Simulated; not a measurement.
# Ca4Sr4Ga4, PBE: a self-consistent calculation at fixed positions

Program: an electronic-structure code (development build), plane waves with its own PAW datasets. The cell is a known structure type with other elements put in, then strained and with its atoms displaced. It was generated, and needn't be a real material.

## Input

Lengths are in Å, energies in eV and positions fractional. Keys for the starting density, mixing and convergence are left out.

```yaml
crystal:
  lattice:
    - [8.371532, -0.055333, 0.253636]
    - [-0.033708, 5.051741, -0.163623]
    - [0.28673, -0.30364, 9.356027]
  atoms:
    - { symbol: Ca, position: [0.200466, 0.311489, 0.053579] }
    - { symbol: Ca, position: [0.311358, 0.913649, 0.619668] }
    - { symbol: Ca, position: [0.64273, 0.314757, 0.438171] }
    - { symbol: Ca, position: [0.831807, 0.807556, 0.936155] }
    - { symbol: Sr, position: [0.983614, 0.211144, 0.674884] }
    - { symbol: Sr, position: [0.484757, 0.785201, 0.193527] }
    - { symbol: Sr, position: [0.507579, 0.261581, 0.829739] }
    - { symbol: Sr, position: [0.97908, 0.805037, 0.300316] }
    - { symbol: Ga, position: [0.257656, 0.188888, 0.340532] }
    - { symbol: Ga, position: [0.228959, 0.725142, 0.9758] }
    - { symbol: Ga, position: [0.757866, 0.253744, 0.103417] }
    - { symbol: Ga, position: [0.747565, 0.760626, 0.578725] }
kpoints:
  mp_grid: { grid: [2, 4, 2], shift: [0.0, 0.0, 0.5] }
magnetization:
  spin_polarized: false
scf:
  occupations: { method: fermi_dirac }
  lower_state_search: "off"
hamiltonian:
  pseudopotentials: { kind: paw }
  xc: pbe
basis:
  ecutwfc: 420
```

## Result

- Free energy: -36575.8313 eV per cell, -3047.9859 eV per atom (its zero depends on the PAW datasets)
- Energy extrapolated to zero smearing: -36575.6137 eV per cell
- Valence electrons: 132
- k-points at the start of the run: 8
- Spin: not polarised

Electrons near each atom are the smooth valence density's integral over a sphere (radii in Å: Ca 1.40, Sr 1.40, Ga 1.40). The spheres may overlap, only waves up to 11 Å⁻¹ are summed, and the values aren't ionic charges.

| Atom | Electrons |
|---|---|
| Ca 1 | 8.73 |
| Ca 2 | 8.42 |
| Ca 3 | 8.45 |
| Ca 4 | 8.44 |
| Sr 5 | 8.04 |
| Sr 6 | 8.06 |
| Sr 7 | 8.03 |
| Sr 8 | 8.03 |
| Ga 9 | 11.89 |
| Ga 10 | 12.09 |
| Ga 11 | 11.88 |
| Ga 12 | 11.91 |

Long-wave Fourier components of the smooth valence density, as its integral over the cell times exp(-iG·r), in electrons:

| h k l | d, Å | Re | Im |
|---|---|---|---|
| 0 0 1 | 9.329 | 7.09 | -8.03 |
| 1 0 0 | 8.360 | -0.43 | -0.30 |
| 1 0 1 | 6.421 | -2.01 | -7.48 |
| 1 0 -1 | 6.047 | 8.38 | -9.11 |
| 0 1 0 | 5.044 | 11.5 | -2.68 |
| 0 0 2 | 4.664 | 13.5 | -8.24 |
| 0 1 -1 | 4.561 | 0.21 | -0.28 |
| 1 -1 0 | 4.338 | 4.50 | -9.79 |
| 0 1 1 | 4.322 | -16.4 | 2.62 |
| 1 1 0 | 4.299 | -0.05 | 0.47 |
| 1 0 2 | 4.182 | 14.4 | 2.57 |
| 2 0 0 | 4.180 | -33.5 | 2.38 |
| 1 -1 1 | 4.071 | -18.2 | 12.2 |
| 1 0 -2 | 3.973 | -10.7 | 6.86 |

This state isn't known to be the ground state.
